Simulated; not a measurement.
# CrK2TeO6, a composed functional: a self-consistent calculation at fixed positions

Program: an electronic-structure code (development build), plane waves with its own PAW datasets. The cell is a known structure type with other elements put in, at an estimated volume. It was generated, and needn't be a real material.

## Input

Lengths are in Å, energies in eV and positions fractional. Keys for the starting density, mixing and convergence are left out.

```yaml
crystal:
  lattice:
    - [2.9123581, 1.68144796, 4.75429849]
    - [-2.9123581, 1.68144796, 4.75429849]
    - [0.0, -3.36290496, 4.75429849]
  atoms:
    - { symbol: Cr, position: [0.0, 0.0, 0.0] }
    - { symbol: K, position: [0.25004, 0.25004, 0.25004] }
    - { symbol: K, position: [0.74996, 0.74996, 0.74996] }
    - { symbol: Te, position: [0.5, 0.5, 0.5] }
    - { symbol: O, position: [0.7347, 0.7347, 0.2654] }
    - { symbol: O, position: [0.2654, 0.7347, 0.7347] }
    - { symbol: O, position: [0.7347, 0.2654, 0.7347] }
    - { symbol: O, position: [0.7346, 0.2653, 0.2653] }
    - { symbol: O, position: [0.2653, 0.2653, 0.7346] }
    - { symbol: O, position: [0.2653, 0.7346, 0.2653] }
kpoints:
  mp_grid: { grid: [4, 4, 4], shift: [0.0, 0.0, 0.0] }
magnetization:
  spin_polarized: false
scf:
  occupations: { method: methfessel_paxton, width: 0.0101 }
  lower_state_search: "off"
hamiltonian:
  pseudopotentials: { kind: paw }
  xc: { exchange: { slater: 0.16, rpbe: 0.84 }, correlation: lyp }
basis:
  ecutwfc: 420
```

## Result

- Free energy: -16779.5136 eV per cell, -1677.9514 eV per atom (its zero depends on the PAW datasets)
- Energy extrapolated to zero smearing: -16779.5135 eV per cell
- Valence electrons: 84
- k-points at the start of the run: 13
- Spin: not polarised

Electrons near each atom are the smooth valence density's integral over a sphere (radii in Å: Cr 1.40, K 1.40, Te 1.40, O 0.95). The spheres may overlap, only waves up to 11 Å⁻¹ are summed, and the values aren't ionic charges.

| Atom | Electrons |
|---|---|
| Cr 1 | 12.84 |
| K 2 | 7.88 |
| K 3 | 7.88 |
| Te 4 | 15.19 |
| O 5 | 5.66 |
| O 6 | 5.66 |
| O 7 | 5.66 |
| O 8 | 5.66 |
| O 9 | 5.66 |
| O 10 | 5.66 |

Long-wave Fourier components of the smooth valence density, as its integral over the cell times exp(-iG·r), in electrons:

| h k l | d, Å | Re | Im |
|---|---|---|---|
| 0 0 1 | 4.756 | -3.90 | 0.00 |
| 0 1 0 | 4.756 | -3.90 | 0.00 |
| 1 0 0 | 4.756 | -3.90 | 0.00 |
| 1 1 1 | 4.754 | -3.86 | 0.00 |
| 1 1 0 | 4.118 | 19.9 | 0.00 |
| 0 1 1 | 4.118 | 19.9 | 0.00 |
| 1 0 1 | 4.118 | 19.9 | 0.00 |
| 0 1 -1 | 2.912 | 19.1 | 0.00 |
| 1 0 -1 | 2.912 | 19.1 | 0.00 |
| 1 -1 0 | 2.912 | 19.1 | 0.00 |
| 1 1 2 | 2.912 | 19.1 | 0.00 |
| 1 2 1 | 2.912 | 19.1 | 0.00 |
| 2 1 1 | 2.912 | 19.1 | 0.00 |
| 1 1 -1 | 2.484 | 1.04 | 0.00 |

This state isn't known to be the ground state.
